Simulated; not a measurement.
# Ga2H2Lu, r2SCAN: a self-consistent calculation at fixed positions

Program: an electronic-structure code (development build), plane waves with its own PAW datasets. The cell is a known structure type with other elements put in, then strained and with its atoms displaced. It was generated, and needn't be a real material.

## Input

Lengths are in Å, energies in eV and positions fractional. Keys for the starting density, mixing and convergence are left out.

```yaml
crystal:
  lattice:
    - [2.170219, 3.757048, -0.017168]
    - [-2.156187, 3.748947, 0.042974]
    - [-0.064329, 0.015937, 4.649717]
  atoms:
    - { symbol: Ga, position: [0.339086, 0.341977, 0.462889] }
    - { symbol: Ga, position: [0.661332, 0.673828, 0.538638] }
    - { symbol: H, position: [0.338013, 0.336766, 0.103253] }
    - { symbol: H, position: [0.66321, 0.674527, 0.90062] }
    - { symbol: Lu, position: [0.004147, 0.987402, 0.996398] }
kpoints:
  mp_grid: { grid: [5, 5, 4], shift: [0.0, 0.0, 0.5] }
magnetization:
  spin_polarized: false
scf:
  occupations: { method: gaussian, width: 0.0367 }
  lower_state_search: "off"
hamiltonian:
  pseudopotentials: { kind: paw }
  xc: r2scan
basis:
  ecutwfc: 500
```

## Result

- Free energy: -22356.7668 eV per cell, -4471.3534 eV per atom (its zero depends on the PAW datasets)
- Energy extrapolated to zero smearing: -22356.7658 eV per cell
- Valence electrons: 53
- k-points at the start of the run: 50
- Spin: not polarised

Electrons near each atom are the smooth valence density's integral over a sphere (radii in Å: Ga 1.40, H 0.66, Lu 1.40). The spheres may overlap, only waves up to 11 Å⁻¹ are summed, and the values aren't ionic charges.

| Atom | Electrons |
|---|---|
| Ga 1 | 12.28 |
| Ga 2 | 12.28 |
| H 3 | 0.66 |
| H 4 | 0.66 |
| Lu 5 | 22.61 |

Long-wave Fourier components of the smooth valence density, as its integral over the cell times exp(-iG·r), in electrons:

| h k l | d, Å | Re | Im |
|---|---|---|---|
| 0 0 1 | 4.648 | 0.67 | 0.56 |
| 1 0 0 | 3.754 | 7.51 | -0.48 |
| 1 1 0 | 3.753 | 8.86 | 1.54 |
| 0 1 0 | 3.741 | 8.04 | 2.06 |
| 0 1 1 | 2.954 | 20.8 | 1.52 |
| 1 0 -1 | 2.950 | 29.9 | -0.78 |
| 1 1 1 | 2.930 | 28.8 | 0.62 |
| 1 1 -1 | 2.910 | 19.9 | 0.35 |
| 1 0 1 | 2.891 | 21.1 | -0.07 |
| 0 1 -1 | 2.876 | 29.0 | 0.39 |
| 0 0 2 | 2.324 | 28.5 | 0.51 |
| 2 1 0 | 2.169 | 29.2 | -0.44 |
| 1 -1 0 | 2.163 | 29.1 | -0.68 |
| 1 2 0 | 2.162 | 29.0 | 0.23 |

This state isn't known to be the ground state.
